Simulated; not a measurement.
# Sn2LaAg3, r2SCAN: a self-consistent calculation at fixed positions

Program: an electronic-structure code (development build), plane waves with its own PAW datasets. The cell is a known structure type with other elements put in, at an estimated volume. It was generated, and needn't be a real material.

## Input

Lengths are in Å, energies in eV and positions fractional. Keys for the starting density, mixing and convergence are left out.

```yaml
crystal:
  lattice:
    - [2.973216, 5.149759, 0.0]
    - [-2.973216, 5.149759, 0.0]
    - [0.0, 0.0, 4.830874]
  atoms:
    - { symbol: Sn, position: [0.3333, 0.3334, 0.0] }
    - { symbol: Sn, position: [0.6666, 0.6667, 0.0] }
    - { symbol: La, position: [0.0, 0.0, 0.0] }
    - { symbol: Ag, position: [0.5, 0.5, 0.5] }
    - { symbol: Ag, position: [0.5, 0.0, 0.5] }
    - { symbol: Ag, position: [0.0, 0.5, 0.5] }
kpoints:
  mp_grid: { grid: [4, 4, 4], shift: [0.0, 0.0, 0.0] }
magnetization:
  spin_polarized: false
scf:
  occupations: { method: fermi_dirac }
  lower_state_search: "off"
hamiltonian:
  pseudopotentials: { kind: paw }
  xc: r2scan
basis:
  ecutwfc: 500
```

## Result

- Free energy: -41154.7597 eV per cell, -6859.1266 eV per atom (its zero depends on the PAW datasets)
- Energy extrapolated to zero smearing: -41154.6718 eV per cell
- Valence electrons: 96
- k-points at the start of the run: 21
- Spin: not polarised

Electrons near each atom are the smooth valence density's integral over a sphere (radii in Å: Sn 1.40, La 1.40, Ag 1.40). The spheres may overlap, only waves up to 11 Å⁻¹ are summed, and the values aren't ionic charges.

| Atom | Electrons |
|---|---|
| Sn 1 | 12.24 |
| Sn 2 | 12.24 |
| La 3 | 8.10 |
| Ag 4 | 18.04 |
| Ag 5 | 18.04 |
| Ag 6 | 18.04 |

Long-wave Fourier components of the smooth valence density, as its integral over the cell times exp(-iG·r), in electrons:

| h k l | d, Å | Re | Im |
|---|---|---|---|
| 0 1 0 | 5.150 | -20.3 | 0.00 |
| 1 0 0 | 5.150 | -20.3 | 0.00 |
| 1 1 0 | 5.150 | -20.3 | 0.00 |
| 0 0 1 | 4.831 | -19.1 | 0.00 |
| 0 1 1 | 3.523 | 9.75 | 0.00 |
| 0 1 -1 | 3.523 | 9.75 | 0.00 |
| 1 0 1 | 3.523 | 9.75 | 0.00 |
| 1 0 -1 | 3.523 | 9.75 | 0.00 |
| 1 1 1 | 3.523 | 9.75 | 0.00 |
| 1 1 -1 | 3.523 | 9.75 | 0.00 |
| 1 -1 0 | 2.973 | 7.31 | 0.01 |
| 1 2 0 | 2.973 | 7.31 | -0.01 |
| 2 1 0 | 2.973 | 7.31 | 0.01 |
| 0 2 0 | 2.575 | 29.2 | 0.00 |

This state isn't known to be the ground state.
